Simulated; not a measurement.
# As8Cd8Ca4, r2SCAN: a self-consistent calculation at fixed positions

Program: an electronic-structure code (development build), plane waves with its own PAW datasets. The cell is a crystal's, with a point defect. It was generated, and needn't be a real material.

## Input

Lengths are in Å, energies in eV and positions fractional. Keys for the starting density, mixing and convergence are left out.

```yaml
crystal:
  lattice:
    - [6.539619, 3.409451, -0.027964]
    - [-4.750571, 7.49583, 0.077937]
    - [-0.054753, 0.042007, 7.320564]
  atoms:
    - { symbol: As, position: [0.178056, 0.275686, 0.256925] }
    - { symbol: As, position: [0.134387, 0.754686, 0.189448] }
    - { symbol: As, position: [0.691542, 0.033971, 0.226941] }
    - { symbol: As, position: [0.647263, 0.515635, 0.259049] }
    - { symbol: As, position: [0.330366, 0.485956, 0.78944] }
    - { symbol: Cd, position: [0.325609, 0.005225, 0.771707] }
    - { symbol: As, position: [0.807393, 0.242617, 0.773196] }
    - { symbol: As, position: [0.819272, 0.776905, 0.725917] }
    - { symbol: Cd, position: [0.127164, 0.232729, 0.627154] }
    - { symbol: Cd, position: [0.16841, 0.762114, 0.646474] }
    - { symbol: Cd, position: [0.623514, 0.996796, 0.614669] }
    - { symbol: Cd, position: [0.672953, 0.456714, 0.635763] }
    - { symbol: Cd, position: [0.345832, 0.508728, 0.344023] }
    - { symbol: Cd, position: [0.334366, 0.979628, 0.353341] }
    - { symbol: Cd, position: [0.857518, 0.233745, 0.35334] }
    - { symbol: As, position: [0.833807, 0.774923, 0.37359] }
    - { symbol: Ca, position: [0.974728, 0.992324, 0.002022] }
    - { symbol: Ca, position: [0.02895, 0.483095, 0.018777] }
    - { symbol: Ca, position: [0.542443, 0.268494, 0.013622] }
    - { symbol: Ca, position: [0.518801, 0.703216, 0.987082] }
kpoints:
  mp_grid: { grid: [3, 2, 3], shift: [0.0, 0.5, 0.5] }
magnetization:
  spin_polarized: false
scf:
  occupations: { method: fermi_dirac }
  lower_state_search: "off"
hamiltonian:
  pseudopotentials: { kind: paw }
  xc: r2scan
basis:
  ecutwfc: 500
```

## Result

- Free energy: -112354.3414 eV per cell, -5617.7171 eV per atom (its zero depends on the PAW datasets)
- Energy extrapolated to zero smearing: -112354.2471 eV per cell
- Valence electrons: 320
- k-points at the start of the run: 9
- Spin: not polarised

Electrons near each atom are the smooth valence density's integral over a sphere (radii in Å: As 1.40, Cd 1.40, Ca 1.40). The spheres may overlap, only waves up to 11 Å⁻¹ are summed, and the values aren't ionic charges.

| Atom | Electrons |
|---|---|
| As 1 | 14.33 |
| As 2 | 14.12 |
| As 3 | 14.37 |
| As 4 | 14.31 |
| As 5 | 14.15 |
| Cd 6 | 19.00 |
| As 7 | 14.32 |
| As 8 | 14.15 |
| Cd 9 | 18.80 |
| Cd 10 | 18.78 |
| Cd 11 | 18.89 |
| Cd 12 | 18.79 |
| Cd 13 | 18.97 |
| Cd 14 | 18.72 |
| Cd 15 | 19.03 |
| As 16 | 13.85 |
| Ca 17 | 8.49 |
| Ca 18 | 8.49 |
| Ca 19 | 8.53 |
| Ca 20 | 8.48 |

Long-wave Fourier components of the smooth valence density, as its integral over the cell times exp(-iG·r), in electrons:

| h k l | d, Å | Re | Im |
|---|---|---|---|
| 0 1 0 | 8.842 | 10.3 | -10.5 |
| 1 0 0 | 7.349 | -3.58 | -3.76 |
| 0 0 1 | 7.320 | -45.9 | 3.33 |
| 1 -1 0 | 5.901 | -5.64 | 4.48 |
| 0 1 1 | 5.686 | -10.9 | 13.4 |
| 0 1 -1 | 5.592 | -6.94 | -5.44 |
| 1 1 0 | 5.431 | 17.4 | -1.94 |
| 1 0 -1 | 5.202 | 0.12 | -1.17 |
| 1 0 1 | 5.170 | 1.45 | -7.68 |
| 1 -1 -1 | 4.631 | -14.2 | 5.56 |
| 1 -1 1 | 4.557 | 14.6 | -7.54 |
| 0 2 0 | 4.421 | 7.90 | 11.9 |
| 1 1 1 | 4.374 | 16.2 | 7.50 |
| 1 1 -1 | 4.350 | -1.84 | 17.0 |

This state isn't known to be the ground state.
